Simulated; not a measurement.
# Mo2C2O6, r2SCAN +U: a self-consistent calculation at fixed positions

Program: an electronic-structure code (development build), plane waves with its own PAW datasets. The cell is a known structure type with other elements put in, at an estimated volume. It was generated, and needn't be a real material.

## Input

Lengths are in Å, energies in eV and positions fractional. Keys for the starting density, mixing and convergence are left out.

```yaml
crystal:
  lattice:
    - [4.61968158, 0.0, 0.0]
    - [-2.30984129, 4.00076281, 0.0]
    - [-2.30984129, 1.33358727, 4.55077515]
  atoms:
    - { symbol: Mo, position: [0.0, 0.0, 0.0] }
    - { symbol: Mo, position: [0.5, 0.5, 0.5] }
    - { symbol: C, position: [0.25, 0.75, 0.75] }
    - { symbol: C, position: [0.75, 0.25, 0.25] }
    - { symbol: O, position: [0.528, 0.75, 0.75] }
    - { symbol: O, position: [0.25, 0.028, 0.75] }
    - { symbol: O, position: [0.972, 0.472, 0.75] }
    - { symbol: O, position: [0.472, 0.25, 0.25] }
    - { symbol: O, position: [0.75, 0.972, 0.25] }
    - { symbol: O, position: [0.028, 0.528, 0.25] }
kpoints:
  mp_grid: { grid: [5, 5, 4], shift: [0.5, 0.5, 0.0] }
magnetization:
  spin_polarized: false
scf:
  occupations: { method: fermi_dirac, width: 0.0988 }
  lower_state_search: "off"
hamiltonian:
  pseudopotentials: { kind: paw }
  xc: r2scan
  hubbard: { projectors: atomic, sites: [{ species: Mo, l: d, u_eff: 0.59 }] }
basis:
  ecutwfc: 500
```

## Result

- Free energy: -13841.2805 eV per cell, -1384.1280 eV per atom (its zero depends on the PAW datasets)
- Energy extrapolated to zero smearing: -13841.1578 eV per cell
- Valence electrons: 72
- k-points at the start of the run: 33
- Spin: not polarised

Electrons near each atom are the smooth valence density's integral over a sphere (radii in Å: Mo 1.40, C 1.06, O 0.95). The spheres may overlap, only waves up to 11 Å⁻¹ are summed, and the values aren't ionic charges.

| Atom | Electrons |
|---|---|
| Mo 1 | 13.35 |
| Mo 2 | 13.35 |
| C 3 | 6.05 |
| C 4 | 6.05 |
| O 5 | 6.12 |
| O 6 | 6.12 |
| O 7 | 6.12 |
| O 8 | 6.12 |
| O 9 | 6.12 |
| O 10 | 6.12 |

Eigenvalues of the Hubbard occupation matrices (for one spin):

- Mo 1 4d: 0.49 0.49 0.65 0.73 0.73
- Mo 2 4d: 0.49 0.49 0.65 0.73 0.73

Long-wave Fourier components of the smooth valence density, as its integral over the cell times exp(-iG·r), in electrons:

| h k l | d, Å | Re | Im |
|---|---|---|---|
| 1 0 -1 | 3.452 | 6.71 | 0.00 |
| 0 1 1 | 3.452 | 6.71 | 0.00 |
| 1 -1 0 | 3.452 | 6.71 | 0.00 |
| 1 -1 -2 | 2.597 | 21.9 | 0.00 |
| 1 0 1 | 2.597 | 21.9 | 0.00 |
| 0 1 -1 | 2.597 | 21.9 | 0.00 |
| 1 1 0 | 2.310 | 4.84 | 0.00 |
| 2 -1 -1 | 2.310 | 4.84 | 0.00 |
| 1 -2 -1 | 2.310 | 4.84 | 0.00 |
| 0 0 2 | 2.275 | -12.9 | 0.00 |
| 1 1 1 | 2.060 | 14.6 | 0.00 |
| 1 -2 -2 | 2.060 | -14.6 | 0.00 |
| 2 -1 0 | 2.060 | -14.6 | 0.00 |
| 2 -1 -2 | 2.060 | 14.6 | 0.00 |

This state isn't known to be the ground state.
